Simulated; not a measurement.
# Mn2O2Rb2, PBEsol: a self-consistent calculation at fixed positions

Program: an electronic-structure code (development build), plane waves with its own PAW datasets. The cell is a known structure type with other elements put in, at an estimated volume. It was generated, and needn't be a real material.

## Input

Lengths are in Å, energies in eV and positions fractional. Keys for the starting density, mixing and convergence are left out.

```yaml
crystal:
  lattice:
    - [4.015692, 0.0, 0.0]
    - [0.0, 4.015692, 0.0]
    - [0.0, 0.0, 7.488239]
  atoms:
    - { symbol: Mn, position: [0.0, 0.0, 0.0] }
    - { symbol: Mn, position: [0.5, 0.5, 0.0] }
    - { symbol: O, position: [0.0, 0.5, 0.1764] }
    - { symbol: O, position: [0.5, 0.0, 0.8236] }
    - { symbol: Rb, position: [0.0, 0.5, 0.6414] }
    - { symbol: Rb, position: [0.5, 0.0, 0.3586] }
kpoints:
  mp_grid: { grid: [5, 5, 3], shift: [0.5, 0.5, 0.0] }
magnetization:
  spin_polarized: false
scf:
  occupations: { method: fermi_dirac }
  lower_state_search: "off"
hamiltonian:
  pseudopotentials: { kind: paw }
  xc: pbesol
basis:
  ecutwfc: 420
```

## Result

- Free energy: -15286.3521 eV per cell, -2547.7253 eV per atom (its zero depends on the PAW datasets)
- Energy extrapolated to zero smearing: -15286.1743 eV per cell
- Valence electrons: 60
- k-points at the start of the run: 12
- Spin: not polarised

Electrons near each atom are the smooth valence density's integral over a sphere (radii in Å: Mn 1.40, O 0.95, Rb 1.40). The spheres may overlap, only waves up to 11 Å⁻¹ are summed, and the values aren't ionic charges.

| Atom | Electrons |
|---|---|
| Mn 1 | 14.03 |
| Mn 2 | 14.03 |
| O 3 | 5.40 |
| O 4 | 5.40 |
| Rb 5 | 7.49 |
| Rb 6 | 7.49 |

Long-wave Fourier components of the smooth valence density, as its integral over the cell times exp(-iG·r), in electrons:

| h k l | d, Å | Re | Im |
|---|---|---|---|
| 0 0 1 | 7.488 | 23.6 | 0.00 |
| 0 0 2 | 3.744 | 14.9 | 0.00 |
| 0 1 1 | 3.539 | 0.00 | 1.03 |
| 0 1 -1 | 3.539 | 0.00 | -1.03 |
| 1 0 1 | 3.539 | 0.00 | -1.03 |
| 1 0 -1 | 3.539 | 0.00 | 1.03 |
| 1 1 0 | 2.840 | 3.72 | 0.00 |
| 1 -1 0 | 2.840 | 3.72 | 0.00 |
| 0 1 2 | 2.739 | 0.00 | 13.6 |
| 0 1 -2 | 2.739 | 0.00 | -13.6 |
| 1 0 2 | 2.739 | 0.00 | -13.6 |
| 1 0 -2 | 2.739 | 0.00 | 13.6 |
| 1 1 1 | 2.655 | 20.0 | 0.00 |
| 1 1 -1 | 2.655 | 20.0 | 0.00 |

This state isn't known to be the ground state.
